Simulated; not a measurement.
# LiB2O5Cu, r2SCAN +U: a self-consistent calculation at fixed positions

Program: an electronic-structure code (development build), plane waves with its own PAW datasets. The cell is a slab in vacuum. It was generated, and needn't be a real material.

## Input

Lengths are in Å, energies in eV and positions fractional. Keys for the starting density, mixing and convergence are left out.

```yaml
crystal:
  lattice:
    - [5.682283, 0.0, 0.0]
    - [0.536732, -5.923235, 0.0]
    - [0.0, 0.0, 19.32716759]
  atoms:
    - { symbol: Li, position: [0.992221, 0.993348, 0.43979543] }
    - { symbol: B, position: [0.57798, 0.189674, 0.5595454] }
    - { symbol: B, position: [0.49174, 0.111136, 0.44514644] }
    - { symbol: O, position: [0.606349, 0.082105, 0.50169785] }
    - { symbol: O, position: [0.963696, 0.417414, 0.48757942] }
    - { symbol: O, position: [0.269346, 0.721026, 0.51657385] }
    - { symbol: O, position: [0.463125, 0.370485, 0.56020457] }
    - { symbol: O, position: [0.31646, 0.222014, 0.44468924] }
    - { symbol: Cu, position: [0.2526, 0.432856, 0.50200413] }
kpoints:
  mp_grid: { grid: [3, 3, 1], shift: [0.5, 0.5, 0.0] }
magnetization:
  spin_polarized: false
scf:
  occupations: { method: gaussian, width: 0.2805 }
  lower_state_search: "off"
hamiltonian:
  pseudopotentials: { kind: paw }
  xc: r2scan
  hubbard:
    projectors: all-electron-ortho-atomic
    sites: [{ species: Cu, l: d, u_eff: 6.97 }]
efield:
  axis: 3
  dipole_correction: true
  amplitude: -0.211
basis:
  ecutwfc: 500
```

## Result

- Free energy: -9978.6537 eV per cell, -1108.7393 eV per atom (its zero depends on the PAW datasets)
- Energy extrapolated to zero smearing: -9978.5643 eV per cell
- Valence electrons: 58
- k-points at the start of the run: 5
- Spin: not polarised

Electrons near each atom are the smooth valence density's integral over a sphere (radii in Å: Li 1.40, B 1.15, O 0.95, Cu 1.40). The spheres may overlap, only waves up to 11 Å⁻¹ are summed, and the values aren't ionic charges.

| Atom | Electrons |
|---|---|
| Li 1 | 2.21 |
| B 2 | 5.36 |
| B 3 | 5.90 |
| O 4 | 6.21 |
| O 5 | 5.55 |
| O 6 | 5.47 |
| O 7 | 6.11 |
| O 8 | 6.19 |
| Cu 9 | 21.36 |

Eigenvalues of the Hubbard occupation matrices (for one spin):

- Cu 9 3d: 0.69 0.96 0.98 0.99 0.99

Long-wave Fourier components of the smooth valence density, as its integral over the cell times exp(-iG·r), in electrons:

| h k l | d, Å | Re | Im |
|---|---|---|---|
| 0 0 1 | 19.327 | -56.1 | -0.25 |
| 0 0 2 | 9.664 | 50.7 | 0.44 |
| 0 0 3 | 6.442 | -43.0 | -0.55 |
| 0 1 0 | 5.923 | -15.3 | -20.0 |
| 0 1 1 | 5.663 | 14.4 | 16.3 |
| 0 1 -1 | 5.663 | 16.1 | 21.8 |
| 1 0 0 | 5.659 | -9.30 | -23.7 |
| 1 0 1 | 5.431 | 7.82 | 20.6 |
| 1 0 -1 | 5.431 | 9.32 | 25.6 |
| 0 1 2 | 5.050 | -13.4 | -11.3 |
| 0 1 -2 | 5.050 | -16.8 | -21.2 |
| 1 0 2 | 4.883 | -5.29 | -17.0 |
| 1 0 -2 | 4.883 | -7.84 | -26.2 |
| 0 0 4 | 4.832 | 34.4 | 0.54 |

This state isn't known to be the ground state.
